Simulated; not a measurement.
# Na2In2As2, PBEsol: a self-consistent calculation at fixed positions

Program: an electronic-structure code (development build), plane waves with its own PAW datasets. The cell is a known structure type with other elements put in, at an estimated volume. It was generated, and needn't be a real material.

## Input

Lengths are in Å, energies in eV and positions fractional. Keys for the starting density, mixing and convergence are left out.

```yaml
crystal:
  lattice:
    - [4.281668, 0.0, 0.0]
    - [-2.140834, 3.708037, 0.0]
    - [0.0, 0.0, 10.029415]
  atoms:
    - { symbol: Na, position: [0.0, 0.0, 0.0] }
    - { symbol: Na, position: [0.0, 0.0, 0.5] }
    - { symbol: In, position: [0.3333, 0.6667, 0.75] }
    - { symbol: In, position: [0.6666, 0.3333, 0.25] }
    - { symbol: As, position: [0.3333, 0.6667, 0.25] }
    - { symbol: As, position: [0.6666, 0.3333, 0.75] }
kpoints:
  mp_grid: { grid: [5, 5, 2], shift: [0.0, 0.0, 0.0] }
magnetization:
  spin_polarized: false
scf:
  occupations: { method: fermi_dirac }
  lower_state_search: "off"
hamiltonian:
  pseudopotentials: { kind: paw }
  xc: pbesol
basis:
  ecutwfc: 420
```

## Result

- Free energy: -23628.3171 eV per cell, -3938.0528 eV per atom (its zero depends on the PAW datasets)
- Energy extrapolated to zero smearing: -23628.2479 eV per cell
- Valence electrons: 74
- k-points at the start of the run: 18
- Spin: not polarised

Electrons near each atom are the smooth valence density's integral over a sphere (radii in Å: Na 1.40, In 1.40, As 1.40). The spheres may overlap, only waves up to 11 Å⁻¹ are summed, and the values aren't ionic charges.

| Atom | Electrons |
|---|---|
| Na 1 | 8.19 |
| Na 2 | 8.19 |
| In 3 | 11.72 |
| In 4 | 11.72 |
| As 5 | 14.24 |
| As 6 | 14.24 |

Long-wave Fourier components of the smooth valence density, as its integral over the cell times exp(-iG·r), in electrons:

| h k l | d, Å | Re | Im |
|---|---|---|---|
| 0 0 2 | 5.015 | -30.8 | 0.00 |
| 0 1 0 | 3.708 | -5.98 | 0.00 |
| 1 0 0 | 3.708 | -5.99 | -0.01 |
| 1 -1 0 | 3.708 | -5.99 | -0.01 |
| 0 1 1 | 3.478 | 4.41 | 0.00 |
| 0 1 -1 | 3.478 | -4.41 | 0.00 |
| 1 0 1 | 3.478 | -4.41 | 0.00 |
| 1 0 -1 | 3.478 | 4.41 | 0.00 |
| 1 -1 1 | 3.478 | 4.41 | 0.00 |
| 1 -1 -1 | 3.478 | -4.41 | 0.00 |
| 0 1 2 | 2.982 | 30.7 | 0.00 |
| 0 1 -2 | 2.982 | 30.7 | 0.00 |
| 1 0 2 | 2.982 | 30.7 | 0.01 |
| 1 0 -2 | 2.982 | 30.7 | 0.01 |

This state isn't known to be the ground state.
